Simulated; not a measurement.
# Ta4Al10, a composed functional: a self-consistent calculation at fixed positions

Program: an electronic-structure code (development build), plane waves with its own PAW datasets. The cell is a known structure type with other elements put in, at an estimated volume. It was generated, and needn't be a real material.

## Input

Lengths are in Å, energies in eV and positions fractional. Keys for the starting density, mixing and convergence are left out.

```yaml
crystal:
  lattice:
    - [8.648796, 0.0, 0.0]
    - [0.0, 8.648796, 0.0]
    - [0.0, 0.0, 2.597146]
  atoms:
    - { symbol: Ta, position: [0.3197, 0.8197, 0.5] }
    - { symbol: Ta, position: [0.1803, 0.3197, 0.5] }
    - { symbol: Ta, position: [0.6803, 0.1803, 0.5] }
    - { symbol: Ta, position: [0.8197, 0.6803, 0.5] }
    - { symbol: Al, position: [0.29368, 0.5603, 0.0] }
    - { symbol: Al, position: [0.4397, 0.29368, 0.0] }
    - { symbol: Al, position: [0.70632, 0.4397, 0.0] }
    - { symbol: Al, position: [0.5603, 0.70632, 0.0] }
    - { symbol: Al, position: [0.79368, 0.9397, 0.0] }
    - { symbol: Al, position: [0.9397, 0.20632, 0.0] }
    - { symbol: Al, position: [0.20632, 0.0603, 0.0] }
    - { symbol: Al, position: [0.0603, 0.79368, 0.0] }
    - { symbol: Al, position: [0.5, 0.0, 0.0] }
    - { symbol: Al, position: [0.0, 0.5, 0.0] }
kpoints:
  mp_grid: { grid: [2, 2, 7], shift: [0.0, 0.0, 0.5] }
magnetization:
  spin_polarized: false
scf:
  occupations: { method: fermi_dirac }
  lower_state_search: "off"
hamiltonian:
  pseudopotentials: { kind: paw }
  xc: { exchange: { pbe: 0.16, slater: 0.84 }, correlation: pbe }
basis:
  ecutwfc: 420
```

## Result

- Free energy: -43663.6958 eV per cell, -3118.8354 eV per atom (its zero depends on the PAW datasets)
- Energy extrapolated to zero smearing: -43663.6146 eV per cell
- Valence electrons: 82
- k-points at the start of the run: 12
- Spin: not polarised

Electrons near each atom are the smooth valence density's integral over a sphere (radii in Å: Ta 1.40, Al 1.40). The spheres may overlap, only waves up to 11 Å⁻¹ are summed, and the values aren't ionic charges.

| Atom | Electrons |
|---|---|
| Ta 1 | 12.03 |
| Ta 2 | 12.03 |
| Ta 3 | 12.03 |
| Ta 4 | 12.03 |
| Al 5 | 2.74 |
| Al 6 | 2.74 |
| Al 7 | 2.74 |
| Al 8 | 2.74 |
| Al 9 | 2.74 |
| Al 10 | 2.74 |
| Al 11 | 2.74 |
| Al 12 | 2.74 |
| Al 13 | 2.93 |
| Al 14 | 2.93 |

Long-wave Fourier components of the smooth valence density, as its integral over the cell times exp(-iG·r), in electrons:

| h k l | d, Å | Re | Im |
|---|---|---|---|
| 1 1 0 | 6.116 | -7.89 | 0.00 |
| 1 -1 0 | 6.116 | -7.89 | 0.00 |
| 0 2 0 | 4.324 | -21.7 | 0.00 |
| 2 0 0 | 4.324 | -21.7 | 0.00 |
| 1 2 0 | 3.868 | 21.7 | 0.00 |
| 1 -2 0 | 3.868 | -21.7 | 0.00 |
| 2 1 0 | 3.868 | -21.7 | 0.00 |
| 2 -1 0 | 3.868 | 21.7 | 0.00 |
| 2 2 0 | 3.058 | 9.40 | 0.00 |
| 2 -2 0 | 3.058 | 9.40 | 0.00 |
| 1 3 0 | 2.735 | 8.20 | 0.00 |
| 1 -3 0 | 2.735 | 8.20 | 0.00 |
| 3 1 0 | 2.735 | 8.20 | 0.00 |
| 3 -1 0 | 2.735 | 8.20 | 0.00 |

This state isn't known to be the ground state.
